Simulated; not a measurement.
# Br4Cd2, r2SCAN +U: a self-consistent calculation at fixed positions

Program: an electronic-structure code (development build), plane waves with its own PAW datasets. The cell matches entry 8104257 of the Crystallography Open Database, at 1.010 times its volume per atom.

## Input

Lengths are in Å, energies in eV and positions fractional. Keys for the starting density, mixing and convergence are left out.

```yaml
crystal:
  lattice:
    - [1.998878, 3.462158, 0.0]
    - [-1.998878, 3.462158, 0.0]
    - [0.0, 0.0, 12.601211]
  atoms:
    - { symbol: Br, position: [0.3333, 0.3334, 0.0] }
    - { symbol: Br, position: [0.6666, 0.6667, 0.5] }
    - { symbol: Cd, position: [0.3333, 0.3334, 0.375] }
    - { symbol: Cd, position: [0.6666, 0.6667, 0.875] }
    - { symbol: Br, position: [0.0, 0.0, 0.25] }
    - { symbol: Br, position: [0.0, 0.0, 0.75] }
kpoints:
  mp_grid: { grid: [5, 5, 2], shift: [0.0, 0.0, 0.5] }
magnetization:
  spin_polarized: false
scf:
  occupations: { method: fermi_dirac }
  lower_state_search: "off"
hamiltonian:
  pseudopotentials: { kind: paw }
  xc: r2scan
  hubbard:
    projectors: all-electron-ortho-atomic
    sites: [{ species: Cd, l: d, u_eff: 3.72 }]
basis:
  ecutwfc: 500
```

## Result

- Free energy: -27714.1507 eV per cell, -4619.0251 eV per atom (its zero depends on the PAW datasets)
- Energy extrapolated to zero smearing: -27714.1507 eV per cell
- Valence electrons: 68
- k-points at the start of the run: 15
- Spin: not polarised

Electrons near each atom are the smooth valence density's integral over a sphere (radii in Å: Br 1.40, Cd 1.40). The spheres may overlap, only waves up to 11 Å⁻¹ are summed, and the values aren't ionic charges.

| Atom | Electrons |
|---|---|
| Br 1 | 6.10 |
| Br 2 | 6.10 |
| Cd 3 | 18.54 |
| Cd 4 | 18.54 |
| Br 5 | 6.10 |
| Br 6 | 6.10 |

Eigenvalues of the Hubbard occupation matrices (for one spin):

- Cd 3 4d: 1.00 1.00 1.00 1.00 1.00
- Cd 4 4d: 1.00 1.00 1.00 1.00 1.00

Long-wave Fourier components of the smooth valence density, as its integral over the cell times exp(-iG·r), in electrons:

| h k l | d, Å | Re | Im |
|---|---|---|---|
| 0 0 2 | 6.301 | 0.00 | 35.7 |
| 1 0 0 | 3.462 | -11.0 | -0.01 |
| 0 1 0 | 3.462 | -11.0 | 0.01 |
| 1 1 0 | 3.462 | -11.0 | 0.00 |
| 1 0 1 | 3.338 | -17.5 | 11.6 |
| 1 0 -1 | 3.338 | 17.5 | 11.6 |
| 0 1 1 | 3.338 | -17.5 | 11.6 |
| 0 1 -1 | 3.338 | 17.5 | 11.6 |
| 1 1 1 | 3.338 | 17.5 | -11.6 |
| 1 1 -1 | 3.338 | -17.5 | -11.6 |
| 0 0 4 | 3.150 | -15.3 | 0.00 |
| 1 0 2 | 3.034 | -8.79 | -13.5 |
| 1 0 -2 | 3.034 | -8.80 | 13.5 |
| 0 1 2 | 3.034 | -8.80 | -13.5 |

This state isn't known to be the ground state.
